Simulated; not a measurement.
# S4Na6Au2, PBE: a self-consistent calculation at fixed positions

Program: an electronic-structure code (development build), plane waves with its own PAW datasets. The cell is strained, with displaced atoms. It was generated, and needn't be a real material.

## Input

Lengths are in Å, energies in eV and positions fractional. Keys for the starting density, mixing and convergence are left out.

```yaml
crystal:
  lattice:
    - [3.837782, 2.227475, 5.685297]
    - [-3.840677, 2.327283, 5.64776]
    - [0.084989, -4.419036, 5.612786]
  atoms:
    - { symbol: S, position: [0.159527, 0.135785, 0.124104] }
    - { symbol: S, position: [0.362355, 0.363568, 0.37134] }
    - { symbol: S, position: [0.838082, 0.874926, 0.885774] }
    - { symbol: S, position: [0.635602, 0.637419, 0.629236] }
    - { symbol: Na, position: [0.973121, 0.516901, 0.270979] }
    - { symbol: Na, position: [0.276664, 0.947916, 0.526862] }
    - { symbol: Na, position: [0.529049, 0.253662, 0.959736] }
    - { symbol: Na, position: [0.025697, 0.481448, 0.747031] }
    - { symbol: Na, position: [0.731329, 0.048006, 0.484986] }
    - { symbol: Na, position: [0.477845, 0.752851, 0.023217] }
    - { symbol: Au, position: [0.008876, 0.004096, 0.989421] }
    - { symbol: Au, position: [0.463595, 0.50823, 0.520388] }
kpoints:
  mp_grid: { grid: [3, 3, 3], shift: [0.0, 0.5, 0.0] }
magnetization:
  spin_polarized: false
scf:
  occupations: { method: fermi_dirac }
  lower_state_search: "off"
hamiltonian:
  pseudopotentials: { kind: paw }
  xc: pbe
basis:
  ecutwfc: 420
```

## Result

- Free energy: -38836.1041 eV per cell, -3236.3420 eV per atom (its zero depends on the PAW datasets)
- Energy extrapolated to zero smearing: -38836.1041 eV per cell
- Valence electrons: 116
- k-points at the start of the run: 14
- Spin: not polarised

Electrons near each atom are the smooth valence density's integral over a sphere (radii in Å: S 1.32, Na 1.40, Au 1.40). The spheres may overlap, only waves up to 11 Å⁻¹ are summed, and the values aren't ionic charges.

| Atom | Electrons |
|---|---|
| S 1 | 5.34 |
| S 2 | 5.44 |
| S 3 | 5.39 |
| S 4 | 5.38 |
| Na 5 | 8.25 |
| Na 6 | 8.27 |
| Na 7 | 8.29 |
| Na 8 | 8.26 |
| Na 9 | 8.23 |
| Na 10 | 8.27 |
| Au 11 | 17.95 |
| Au 12 | 18.05 |

Long-wave Fourier components of the smooth valence density, as the integral over the cell of the density times exp(-iG·r), in electrons:

| h k l | d, Å | Re | Im |
|---|---|---|---|
| 0 1 0 | 6.258 | -0.38 | 0.34 |
| 0 0 1 | 6.192 | -0.83 | 4.59 |
| 1 0 0 | 6.173 | -3.14 | -4.31 |
| 1 1 1 | 5.648 | -1.13 | -0.53 |
| 1 1 0 | 5.294 | 17.5 | 1.29 |
| 1 0 1 | 5.274 | 19.3 | 0.98 |
| 0 1 1 | 5.158 | 21.3 | -1.90 |
| 0 1 -1 | 3.902 | 26.7 | -0.73 |
| 1 -1 0 | 3.838 | 19.5 | 4.11 |
| 1 0 -1 | 3.815 | 24.6 | 4.34 |
| 2 1 1 | 3.590 | 23.4 | 2.07 |
| 1 2 1 | 3.585 | 20.6 | 0.17 |
| 1 1 2 | 3.554 | 22.4 | -1.35 |
| 1 -1 1 | 3.304 | 4.96 | -1.82 |

This state isn't known to be the ground state.
